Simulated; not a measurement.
# Sc2Cu2O2C2, LDA +U with spin-orbit coupling: a self-consistent calculation at fixed positions

Program: an electronic-structure code (development build), plane waves with its own PAW datasets. The cell is a known structure type with other elements put in, at an estimated volume. It was generated, and needn't be a real material.

## Input

Lengths are in Å, energies in eV and positions fractional. Keys for the starting density, mixing and convergence are left out.

```yaml
crystal:
  lattice:
    - [1.594525, 2.761792, 0.0]
    - [-1.594525, 2.761792, 0.0]
    - [0.0, -1.841194, 9.820489]
  atoms:
    - { symbol: Sc, position: [0.0, 0.0, 0.0] }
    - { symbol: Sc, position: [0.5, 0.5, 0.5] }
    - { symbol: Cu, position: [0.73919, 0.73919, 0.21757], spin: 1, spin_axis: [0.0, -0.18427, 0.98287] }
    - { symbol: Cu, position: [0.26081, 0.26081, 0.78243], spin: 1, spin_axis: [0.0, -0.18427, 0.98287] }
    - { symbol: O, position: [0.19972, 0.19972, 0.59916] }
    - { symbol: O, position: [0.80028, 0.80028, 0.40084] }
    - { symbol: C, position: [0.61816, 0.61816, 0.85448] }
    - { symbol: C, position: [0.38184, 0.38184, 0.14552] }
kpoints:
  mp_grid: { grid: [7, 7, 2], shift: [0.0, 0.0, 0.5] }
magnetization:
  noncollinear: true
  spin_orbit: true
scf:
  occupations: { method: fermi_dirac }
hamiltonian:
  pseudopotentials: { kind: paw_fr }
  xc: lda
  hubbard:
    projectors: all-electron-ortho-atomic
    sites: [{ species: Cu, l: d, u_eff: 5.39 }]
basis:
  ecutwfc: 420
```

## Result

- Free energy: -18886.6471 eV per cell, -2360.8309 eV per atom (its zero depends on the PAW datasets)
- Energy extrapolated to zero smearing: -18886.5901 eV per cell
- Valence electrons: 80
- k-points at the start of the run: 28
- Spin: spinor wavefunctions, with every site's spin moment under 0.01 μB

Electrons near each atom are the smooth valence density's integral over a sphere (radii in Å: Sc 1.40, Cu 1.40, O 0.95, C 1.06). The spheres may overlap, only waves up to 11 Å⁻¹ are summed, and the values aren't ionic charges.

| Atom | Electrons |
|---|---|
| Sc 1 | 10.06 |
| Sc 2 | 10.25 |
| Cu 3 | 19.69 |
| Cu 4 | 19.69 |
| O 5 | 5.79 |
| O 6 | 5.79 |
| C 7 | 3.68 |
| C 8 | 3.68 |

Eigenvalues of the Hubbard occupation matrices (spin and orbital together):

- Cu 3 3d: 0.93 0.93 0.94 0.94 0.94 0.94 0.98 0.98 0.98 0.98
- Cu 4 3d: 0.93 0.93 0.94 0.94 0.94 0.94 0.98 0.98 0.98 0.98

Long-wave Fourier components of the smooth valence density, as its integral over the cell times exp(-iG·r), in electrons:

| h k l | d, Å | Re | Im |
|---|---|---|---|
| 0 0 1 | 9.820 | 2.63 | 0.00 |
| 0 0 2 | 4.910 | -12.1 | 0.00 |
| 0 0 3 | 3.273 | -19.3 | 0.00 |
| 0 1 0 | 2.750 | -2.27 | 0.00 |
| 1 0 0 | 2.750 | -2.27 | 0.00 |
| 1 1 -1 | 2.750 | -2.27 | 0.00 |
| 0 1 -1 | 2.715 | -22.3 | 0.00 |
| 1 0 -1 | 2.715 | -22.3 | 0.00 |
| 1 1 0 | 2.715 | -22.3 | 0.00 |
| 0 1 1 | 2.586 | 35.6 | 0.00 |
| 1 0 1 | 2.586 | 35.6 | 0.00 |
| 1 1 -2 | 2.586 | 35.6 | 0.00 |
| 0 1 -2 | 2.501 | 1.99 | 0.00 |
| 1 0 -2 | 2.501 | 1.99 | 0.00 |

This state isn't known to be the ground state.
